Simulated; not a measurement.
# PtCs2Cl6, r2SCAN: a self-consistent calculation at fixed positions

Program: an electronic-structure code (development build), plane waves with its own PAW datasets. The cell is strained, with displaced atoms. It was generated, and needn't be a real material. It carries a charge of -1 e.

## Input

Lengths are in Å, energies in eV and positions fractional. Keys for the starting density, mixing and convergence are left out.

```yaml
crystal:
  lattice:
    - [0.006013, 5.055605, 5.045587]
    - [5.111969, -0.018473, 5.070074]
    - [5.079393, 5.047515, 0.014103]
  atoms:
    - { symbol: Pt, position: [0.992791, 0.998175, 0.979799] }
    - { symbol: Cs, position: [0.244051, 0.271082, 0.271414] }
    - { symbol: Cs, position: [0.758096, 0.739648, 0.758716] }
    - { symbol: Cl, position: [0.765316, 0.256579, 0.239546] }
    - { symbol: Cl, position: [0.237922, 0.791831, 0.226452] }
    - { symbol: Cl, position: [0.224845, 0.738502, 0.769149] }
    - { symbol: Cl, position: [0.760996, 0.250428, 0.751146] }
    - { symbol: Cl, position: [0.213842, 0.178131, 0.83327] }
    - { symbol: Cl, position: [0.796431, 0.787137, 0.203536] }
kpoints:
  mp_grid: { grid: [3, 3, 3], shift: [0.0, 0.0, 0.5] }
magnetization:
  spin_polarized: false
scf:
  occupations: { method: fermi_dirac, width: 0.1286 }
  lower_state_search: "off"
hamiltonian:
  pseudopotentials: { kind: paw }
  xc: r2scan
total_charge: -1
basis:
  ecutwfc: 500
```

## Result

- Free energy: -30416.0235 eV per cell, -3379.5582 eV per atom (its zero depends on the PAW datasets)
- Energy extrapolated to zero smearing: -30415.9502 eV per cell
- Valence electrons: 79
- k-points at the start of the run: 14
- Spin: not polarised

Electrons near each atom are the smooth valence density's integral over a sphere (radii in Å: Pt 1.40, Cs 1.40, Cl 1.28). The spheres may overlap, only waves up to 11 Å⁻¹ are summed, and the values aren't ionic charges.

| Atom | Electrons |
|---|---|
| Pt 1 | 17.61 |
| Cs 2 | 6.71 |
| Cs 3 | 6.71 |
| Cl 4 | 6.22 |
| Cl 5 | 6.25 |
| Cl 6 | 6.27 |
| Cl 7 | 6.29 |
| Cl 8 | 6.59 |
| Cl 9 | 6.59 |

Long-wave Fourier components of the smooth valence density, as the integral over the cell of the density times exp(-iG·r), in electrons:

| h k l | d, Å | Re | Im |
|---|---|---|---|
| 0 1 0 | 5.881 | 18.9 | 0.41 |
| 1 1 1 | 5.853 | 17.8 | 2.43 |
| 1 0 0 | 5.843 | 21.3 | 0.66 |
| 0 0 1 | 5.831 | 21.4 | 1.43 |
| 0 1 1 | 5.093 | 14.1 | 2.92 |
| 1 0 1 | 5.061 | 13.9 | 1.36 |
| 1 1 0 | 5.051 | 15.9 | -0.32 |
| 1 2 1 | 3.600 | 12.3 | -1.40 |
| 1 -1 0 | 3.599 | 11.7 | -1.86 |
| 1 1 2 | 3.580 | 10.5 | 0.70 |
| 0 1 -1 | 3.579 | 14.3 | -0.27 |
| 1 0 -1 | 3.572 | 13.6 | -1.94 |
| 2 1 1 | 3.571 | 11.9 | 3.15 |
| 0 2 1 | 3.078 | 15.8 | 1.36 |

This state isn't known to be the ground state.
